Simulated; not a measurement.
# Sm2Se6Yb2, a composed functional: a self-consistent calculation at fixed positions

Program: an electronic-structure code (development build), plane waves with its own PAW datasets. The cell is strained, with displaced atoms. It was generated, and needn't be a real material.

## Input

Lengths are in Å, energies in eV and positions fractional. Keys for the starting density, mixing and convergence are left out.

```yaml
crystal:
  lattice:
    - [4.088848, 0.022553, 0.074188]
    - [2.007459, -6.708802, 0.059344]
    - [-0.183884, 0.033648, -9.857362]
  atoms:
    - { symbol: Sm, position: [0.753123, 0.503182, 0.741236] }
    - { symbol: Sm, position: [0.203255, 0.485338, 0.295065] }
    - { symbol: Se, position: [0.341335, 0.269236, 0.920732] }
    - { symbol: Se, position: [0.564105, 0.748888, 0.373454] }
    - { symbol: Se, position: [0.677692, 0.683702, 0.089423] }
    - { symbol: Se, position: [0.315046, 0.318586, 0.555632] }
    - { symbol: Se, position: [0.051205, 0.837377, 0.751198] }
    - { symbol: Se, position: [0.966412, 0.177217, 0.231142] }
    - { symbol: Yb, position: [0.050809, 0.978374, 0.985172] }
    - { symbol: Yb, position: [0.062546, 0.971043, 0.490996] }
kpoints:
  mp_grid: { grid: [5, 3, 2], shift: [0.5, 0.0, 0.5] }
magnetization:
  spin_polarized: false
scf:
  occupations: { method: gaussian, width: 0.1976 }
  lower_state_search: standard
hamiltonian:
  pseudopotentials: { kind: paw }
  xc: { exchange: r2scan, correlation: pbesol }
basis:
  ecutwfc: 500
```

## Result

- Free energy: -77085.3298 eV per cell, -7708.5330 eV per atom (its zero depends on the PAW datasets)
- Energy extrapolated to zero smearing: -77085.1202 eV per cell
- Valence electrons: 176
- k-points at the start of the run: 15
- Spin: not polarised

Electrons near each atom are the smooth valence density's integral over a sphere (radii in Å: Sm 1.40, Se 1.40, Yb 1.40). The spheres may overlap, only waves up to 11 Å⁻¹ are summed, and the values aren't ionic charges.

| Atom | Electrons |
|---|---|
| Sm 1 | 13.55 |
| Sm 2 | 13.69 |
| Se 3 | 15.05 |
| Se 4 | 15.26 |
| Se 5 | 14.99 |
| Se 6 | 15.16 |
| Se 7 | 15.28 |
| Se 8 | 15.18 |
| Yb 9 | 22.05 |
| Yb 10 | 22.02 |

Long-wave Fourier components of the smooth valence density, as its integral over the cell times exp(-iG·r), in electrons:

| h k l | d, Å | Re | Im |
|---|---|---|---|
| 0 0 1 | 9.852 | -1.71 | -5.07 |
| 0 1 0 | 6.720 | 15.9 | 5.26 |
| 0 1 -1 | 5.570 | 2.57 | -2.99 |
| 0 1 1 | 5.533 | 6.36 | 0.43 |
| 0 0 2 | 4.926 | 14.1 | 12.3 |
| 0 1 -2 | 3.986 | 39.3 | -10.6 |
| 0 1 2 | 3.960 | 34.7 | 2.26 |
| 1 0 0 | 3.922 | 33.7 | -20.1 |
| 1 1 0 | 3.898 | 18.5 | -13.6 |
| 1 0 -1 | 3.686 | -1.98 | 7.50 |
| 1 1 -1 | 3.671 | 16.4 | -10.4 |
| 1 0 1 | 3.603 | 8.39 | 14.9 |
| 1 1 1 | 3.579 | -19.9 | 1.66 |
| 0 2 0 | 3.360 | 0.93 | 16.4 |

This state isn't known to be the ground state.
